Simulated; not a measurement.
# SmIn4Rh2, PBE: a self-consistent calculation at fixed positions

Program: an electronic-structure code (development build), plane waves with its own PAW datasets. The cell is a crystal's, with a point defect. It was generated, and needn't be a real material.

## Input

Lengths are in Å, energies in eV and positions fractional. Keys for the starting density, mixing and convergence are left out.

```yaml
crystal:
  lattice:
    - [4.361946, -4.8e-05, -0.024316]
    - [2.181029, -5.006184, 0.011517]
    - [0.043754, 0.036982, -7.710552]
  atoms:
    - { symbol: Sm, position: [0.93104, 0.130335, 0.248748] }
    - { symbol: In, position: [0.357568, 0.287143, 0.933999] }
    - { symbol: In, position: [0.637278, 0.717711, 0.449724] }
    - { symbol: In, position: [0.639824, 0.719714, 0.055966] }
    - { symbol: In, position: [0.37729, 0.278828, 0.547843] }
    - { symbol: Rh, position: [0.8023, 0.435042, 0.746242] }
    - { symbol: Rh, position: [0.201407, 0.576402, 0.25914] }
kpoints:
  mp_grid: { grid: [5, 4, 3], shift: [0.0, 0.5, 0.5] }
magnetization:
  spin_polarized: true
scf:
  occupations: { method: fermi_dirac }
hamiltonian:
  pseudopotentials: { kind: paw }
  xc: pbe
basis:
  ecutwfc: 420
```

## Result

- Free energy: -43443.4104 eV per cell, -6206.2015 eV per atom (its zero depends on the PAW datasets)
- Energy extrapolated to zero smearing: -43443.2519 eV per cell
- Valence electrons: 102
- k-points at the start of the run: 30
- Spin: collinear
- Total spin moment of the cell: about 5.6 μB

Electrons near each atom are the smooth valence density's integral over a sphere (radii in Å: Sm 1.40, In 1.40, Rh 1.40). The spheres may overlap, only waves up to 11 Å⁻¹ are summed, and the values aren't ionic charges. The spin moments are the program's own, from other spheres that don't overlap.

| Atom | Electrons | Spin moment, μB |
|---|---|---|
| Sm 1 | 13.82 | 5.49 |
| In 2 | 11.53 | 0.00 |
| In 3 | 11.60 | -0.01 |
| In 4 | 11.55 | 0.00 |
| In 5 | 11.59 | 0.00 |
| Rh 6 | 16.20 | -0.02 |
| Rh 7 | 16.41 | -0.09 |

Long-wave Fourier components of the smooth valence density, as its integral over the cell times exp(-iG·r), in electrons:

| h k l | d, Å | Re | Im |
|---|---|---|---|
| 0 0 1 | 7.710 | -1.78 | -13.7 |
| 0 1 0 | 5.006 | -25.7 | -8.04 |
| 0 1 -1 | 4.217 | -15.1 | 8.37 |
| 0 1 1 | 4.180 | 16.6 | -8.15 |
| 1 1 0 | 3.999 | -9.04 | -3.71 |
| 1 0 0 | 3.999 | -6.39 | 4.98 |
| 0 0 2 | 3.855 | -8.33 | 1.76 |
| 1 0 1 | 3.570 | -9.20 | -9.18 |
| 1 1 1 | 3.559 | 10.6 | -11.3 |
| 1 1 -1 | 3.540 | -11.5 | 9.57 |
| 1 0 -1 | 3.529 | 10.9 | 9.13 |
| 0 1 -2 | 3.068 | 8.06 | 7.55 |
| 0 1 2 | 3.040 | 9.58 | 5.01 |
| 1 0 2 | 2.795 | -24.8 | -2.79 |

This state isn't known to be the ground state. An open f shell has many self-consistent states, and a run often ends in a higher one.
